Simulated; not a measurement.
# Ir4Sb12, PBE: a self-consistent calculation at fixed positions

Program: an electronic-structure code (development build), plane waves with its own PAW datasets. The cell matches entry 9015123 of the Crystallography Open Database, at 1.030 times its volume per atom.

## Input

Lengths are in Å, energies in eV and positions fractional. Keys for the starting density, mixing and convergence are left out.

```yaml
crystal:
  lattice:
    - [-4.67184, 4.67184, 4.67184]
    - [4.67184, -4.67184, 4.67184]
    - [4.67184, 4.67184, -4.67184]
  atoms:
    - { symbol: Ir, position: [0.5, 0.5, 0.5] }
    - { symbol: Ir, position: [0.0, 0.0, 0.5] }
    - { symbol: Ir, position: [0.5, 0.0, 0.0] }
    - { symbol: Ir, position: [0.0, 0.5, 0.0] }
    - { symbol: Sb, position: [0.4945, 0.1538, 0.3407] }
    - { symbol: Sb, position: [0.8131, 0.1538, 0.6593] }
    - { symbol: Sb, position: [0.5055, 0.8462, 0.6593] }
    - { symbol: Sb, position: [0.1869, 0.8462, 0.3407] }
    - { symbol: Sb, position: [0.3407, 0.4945, 0.1538] }
    - { symbol: Sb, position: [0.6593, 0.8131, 0.1538] }
    - { symbol: Sb, position: [0.6593, 0.5055, 0.8462] }
    - { symbol: Sb, position: [0.3407, 0.1869, 0.8462] }
    - { symbol: Sb, position: [0.1538, 0.3407, 0.4945] }
    - { symbol: Sb, position: [0.1538, 0.6593, 0.8131] }
    - { symbol: Sb, position: [0.8462, 0.6593, 0.5055] }
    - { symbol: Sb, position: [0.8462, 0.3407, 0.1869] }
kpoints:
  mp_grid: { grid: [3, 3, 3], shift: [0.0, 0.0, 0.0] }
magnetization:
  spin_polarized: false
scf:
  occupations: { method: fermi_dirac }
  lower_state_search: "off"
hamiltonian:
  pseudopotentials: { kind: paw }
  xc: pbe
basis:
  ecutwfc: 420
```

## Result

- Free energy: -125560.2857 eV per cell, -7847.5179 eV per atom (its zero depends on the PAW datasets)
- Energy extrapolated to zero smearing: -125560.2750 eV per cell
- Valence electrons: 248
- k-points at the start of the run: 4
- Spin: not polarised

Electrons near each atom are the smooth valence density's integral over a sphere (radii in Å: Ir 1.40, Sb 1.40). The spheres may overlap, only waves up to 11 Å⁻¹ are summed, and the values aren't ionic charges.

| Atom | Electrons |
|---|---|
| Ir 1 | 16.16 |
| Ir 2 | 16.16 |
| Ir 3 | 16.16 |
| Ir 4 | 16.16 |
| Sb 5 | 13.17 |
| Sb 6 | 13.17 |
| Sb 7 | 13.17 |
| Sb 8 | 13.17 |
| Sb 9 | 13.17 |
| Sb 10 | 13.17 |
| Sb 11 | 13.17 |
| Sb 12 | 13.17 |
| Sb 13 | 13.17 |
| Sb 14 | 13.17 |
| Sb 15 | 13.17 |
| Sb 16 | 13.17 |

Long-wave Fourier components of the smooth valence density, as its integral over the cell times exp(-iG·r), in electrons:

| h k l | d, Å | Re | Im |
|---|---|---|---|
| 0 0 1 | 6.607 | -14.6 | 0.00 |
| 0 1 0 | 6.607 | -14.6 | 0.00 |
| 0 1 -1 | 6.607 | -14.6 | 0.00 |
| 1 0 0 | 6.607 | -14.6 | 0.00 |
| 1 0 -1 | 6.607 | -14.6 | 0.00 |
| 1 -1 0 | 6.607 | -14.6 | 0.00 |
| 1 1 -1 | 4.672 | -43.5 | 0.00 |
| 1 -1 1 | 4.672 | -43.5 | 0.00 |
| 1 -1 -1 | 4.672 | -43.5 | 0.00 |
| 0 1 1 | 3.814 | -14.9 | 0.00 |
| 0 1 -2 | 3.814 | -14.9 | 0.00 |
| 0 2 -1 | 3.814 | -14.9 | 0.00 |
| 1 0 1 | 3.814 | -14.9 | 0.00 |
| 1 0 -2 | 3.814 | -14.9 | 0.00 |

This state isn't known to be the ground state.
